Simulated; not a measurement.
# NH3, B3LYP: a self-consistent calculation at fixed positions

Program: an electronic-structure code (development build), plane waves with its own PAW datasets. The system is an isolated atom, molecule or cluster in a periodic box.

## Input

Lengths are in Å, energies in eV and positions fractional. Keys for the starting density, mixing and convergence are left out.

```yaml
crystal:
  lattice:
    - [9.656648, 0.0, 0.0]
    - [0.0, 9.350819, 0.0]
    - [0.0, 0.0, 9.394844]
  atoms:
    - { symbol: "N", position: [0.51163938, 0.522221343, 0.494821697] }
    - { symbol: H, position: [0.454049198, 0.440156333, 0.438093716] }
    - { symbol: H, position: [0.573783543, 0.466920876, 0.554801283] }
    - { symbol: H, position: [0.426216457, 0.559843667, 0.561906284] }
kpoints:
  mp_grid: { grid: [1, 1, 1], shift: [0, 0, 0] }
magnetization:
  spin_polarized: false
scf:
  occupations: { method: fixed }
hamiltonian:
  pseudopotentials: { kind: paw }
  xc: b3lyp
basis:
  ecutwfc: 420
```

## Result

- Free energy: -434.4611 eV per cell, -108.6153 eV per atom (its zero depends on the PAW datasets)
- Valence electrons: 8
- k-points at the start of the run: 1
- Spin: not polarised

Electrons near each atom are the smooth valence density's integral over a sphere (radii in Å: N 1.02, H 0.66). The spheres may overlap, only waves up to 11 Å⁻¹ are summed, and the values aren't ionic charges.

| Atom | Electrons |
|---|---|
| N 1 | 5.33 |
| H 2 | 0.85 |
| H 3 | 1.06 |
| H 4 | 0.84 |

Long-wave Fourier components of the smooth valence density, as its integral over the cell times exp(-iG·r), in electrons:

| h k l | d, Å | Re | Im |
|---|---|---|---|
| 1 0 0 | 9.657 | -7.45 | 0.18 |
| 0 0 1 | 9.395 | -7.46 | 0.05 |
| 0 1 0 | 9.351 | -7.43 | 0.61 |
| 1 0 1 | 6.734 | 6.93 | -0.20 |
| 1 0 -1 | 6.734 | 6.98 | -0.17 |
| 1 1 0 | 6.718 | 6.95 | -0.77 |
| 1 -1 0 | 6.718 | 6.91 | 0.39 |
| 0 1 1 | 6.628 | 6.86 | -0.64 |
| 0 1 -1 | 6.628 | 7.02 | -0.53 |
| 1 1 1 | 5.464 | -6.40 | 0.86 |
| 1 1 -1 | 5.464 | -6.59 | 0.64 |
| 1 -1 1 | 5.464 | -6.52 | -0.43 |
| 1 -1 -1 | 5.464 | -6.41 | -0.29 |
| 2 0 0 | 4.828 | 6.04 | -0.32 |

This state isn't known to be the ground state.
